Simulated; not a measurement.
# Pb2Yb2, r2SCAN: a self-consistent calculation at fixed positions

Program: an electronic-structure code (development build), plane waves with its own PAW datasets. The cell is a known structure type with other elements put in, then strained and with its atoms displaced. It was generated, and needn't be a real material.

## Input

Lengths are in Å, energies in eV and positions fractional. Keys for the starting density, mixing and convergence are left out.

```yaml
crystal:
  lattice:
    - [-0.033299, 3.744438, 3.761381]
    - [3.851676, -0.059618, 3.7877]
    - [3.795028, 3.714109, -0.00297]
  atoms:
    - { symbol: Pb, position: [0.575499, 0.511692, 0.430674] }
    - { symbol: Pb, position: [0.728723, 0.789431, 0.702293] }
    - { symbol: Yb, position: [0.982813, 0.101529, 0.970059] }
    - { symbol: Yb, position: [0.248081, 0.247501, 0.275041] }
kpoints:
  mp_grid: { grid: [4, 4, 4], shift: [0.0, 0.5, 0.0] }
magnetization:
  spin_polarized: false
scf:
  occupations: { method: gaussian, width: 0.0223 }
  lower_state_search: standard
hamiltonian:
  pseudopotentials: { kind: paw }
  xc: r2scan
basis:
  ecutwfc: 500
```

## Result

- Free energy: -51453.6954 eV per cell, -12863.4238 eV per atom (its zero depends on the PAW datasets)
- Energy extrapolated to zero smearing: -51453.6949 eV per cell
- Valence electrons: 76
- k-points at the start of the run: 32
- Spin: not polarised

Electrons near each atom are the smooth valence density's integral over a sphere (radii in Å: Pb 1.40, Yb 1.40). The spheres may overlap, only waves up to 11 Å⁻¹ are summed, and the values aren't ionic charges.

| Atom | Electrons |
|---|---|
| Pb 1 | 12.18 |
| Pb 2 | 12.17 |
| Yb 3 | 22.15 |
| Yb 4 | 22.15 |

Long-wave Fourier components of the smooth valence density, as its integral over the cell times exp(-iG·r), in electrons:

| h k l | d, Å | Re | Im |
|---|---|---|---|
| 0 1 0 | 4.432 | 8.37 | -20.7 |
| 1 0 0 | 4.391 | 9.24 | -2.63 |
| 0 0 1 | 4.346 | 3.83 | -10.2 |
| 1 1 1 | 4.340 | 12.7 | 3.91 |
| 0 1 1 | 3.839 | -2.29 | -2.64 |
| 1 1 0 | 3.776 | -3.83 | -13.7 |
| 1 0 1 | 3.758 | 0.26 | 3.84 |
| 1 -1 0 | 2.718 | 39.1 | 10.3 |
| 1 2 1 | 2.700 | 37.2 | -16.2 |
| 1 0 -1 | 2.684 | 40.8 | -4.88 |
| 0 1 -1 | 2.674 | 36.8 | -15.2 |
| 1 1 2 | 2.654 | 41.6 | -1.54 |
| 2 1 1 | 2.654 | 41.4 | -6.86 |
| 0 2 1 | 2.328 | 1.99 | -5.36 |

This state isn't known to be the ground state.
